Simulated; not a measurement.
# B4Pd4Pt4, PBE: a self-consistent calculation at fixed positions

Program: an electronic-structure code (development build), plane waves with its own PAW datasets. The cell is a known structure type with other elements put in, then strained and with its atoms displaced. It was generated, and needn't be a real material.

## Input

Lengths are in Å, energies in eV and positions fractional. Keys for the starting density, mixing and convergence are left out.

```yaml
crystal:
  lattice:
    - [-0.024585, 4.476377, 3.376595]
    - [-0.0236, -4.447048, 3.337743]
    - [5.112737, -0.015233, -3.394034]
  atoms:
    - { symbol: B, position: [0.669544, 0.29461, 0.942169] }
    - { symbol: B, position: [0.376945, 0.756602, 0.05867] }
    - { symbol: B, position: [0.499063, 0.585421, 0.532338] }
    - { symbol: B, position: [0.043882, 0.932727, 0.439801] }
    - { symbol: Pd, position: [0.842469, 0.528864, 0.701462] }
    - { symbol: Pd, position: [0.807984, 0.105535, 0.244898] }
    - { symbol: Pd, position: [0.900724, 0.066469, 0.802826] }
    - { symbol: Pd, position: [0.329394, 0.138122, 0.245496] }
    - { symbol: Pt, position: [0.642458, 0.585825, 0.255625] }
    - { symbol: Pt, position: [0.301093, 0.328579, 0.689152] }
    - { symbol: Pt, position: [0.155868, 0.620091, 0.222572] }
    - { symbol: Pt, position: [0.348247, 0.88462, 0.764422] }
kpoints:
  mp_grid: { grid: [4, 4, 4], shift: [0.0, 0.0, 0.0] }
magnetization:
  spin_polarized: false
scf:
  occupations: { method: fermi_dirac }
  lower_state_search: "off"
hamiltonian:
  pseudopotentials: { kind: paw }
  xc: pbe
basis:
  ecutwfc: 420
```

## Result

- Free energy: -78609.0116 eV per cell, -6550.7510 eV per atom (its zero depends on the PAW datasets)
- Energy extrapolated to zero smearing: -78608.9414 eV per cell
- Valence electrons: 156
- k-points at the start of the run: 36
- Spin: not polarised

Electrons near each atom are the smooth valence density's integral over a sphere (radii in Å: B 1.15, Pd 1.40, Pt 1.40). The spheres may overlap, only waves up to 11 Å⁻¹ are summed, and the values aren't ionic charges.

| Atom | Electrons |
|---|---|
| B 1 | 3.00 |
| B 2 | 3.20 |
| B 3 | 3.13 |
| B 4 | 3.33 |
| Pd 5 | 17.47 |
| Pd 6 | 17.52 |
| Pd 7 | 17.38 |
| Pd 8 | 17.62 |
| Pt 9 | 17.42 |
| Pt 10 | 17.39 |
| Pt 11 | 17.30 |
| Pt 12 | 17.31 |

Long-wave Fourier components of the smooth valence density, as its integral over the cell times exp(-iG·r), in electrons:

| h k l | d, Å | Re | Im |
|---|---|---|---|
| 0 0 1 | 5.088 | -0.97 | -2.81 |
| 1 0 -1 | 4.784 | -1.27 | -6.97 |
| 0 1 -1 | 4.753 | 7.55 | -1.47 |
| 1 0 0 | 4.739 | 1.92 | -4.39 |
| 0 1 0 | 4.708 | 1.11 | -7.70 |
| 1 -1 0 | 4.462 | 2.70 | -3.37 |
| 1 1 -1 | 3.357 | -3.78 | 6.72 |
| 1 -1 -1 | 3.355 | -9.29 | 6.85 |
| 1 -1 1 | 3.354 | -8.11 | 6.80 |
| 1 0 -2 | 2.886 | 5.56 | -0.55 |
| 0 1 -2 | 2.879 | -2.63 | -13.3 |
| 1 0 1 | 2.856 | 3.47 | 8.03 |
| 0 1 1 | 2.849 | 10.2 | 3.31 |
| 1 1 -2 | 2.821 | -0.84 | -10.6 |

This state isn't known to be the ground state.
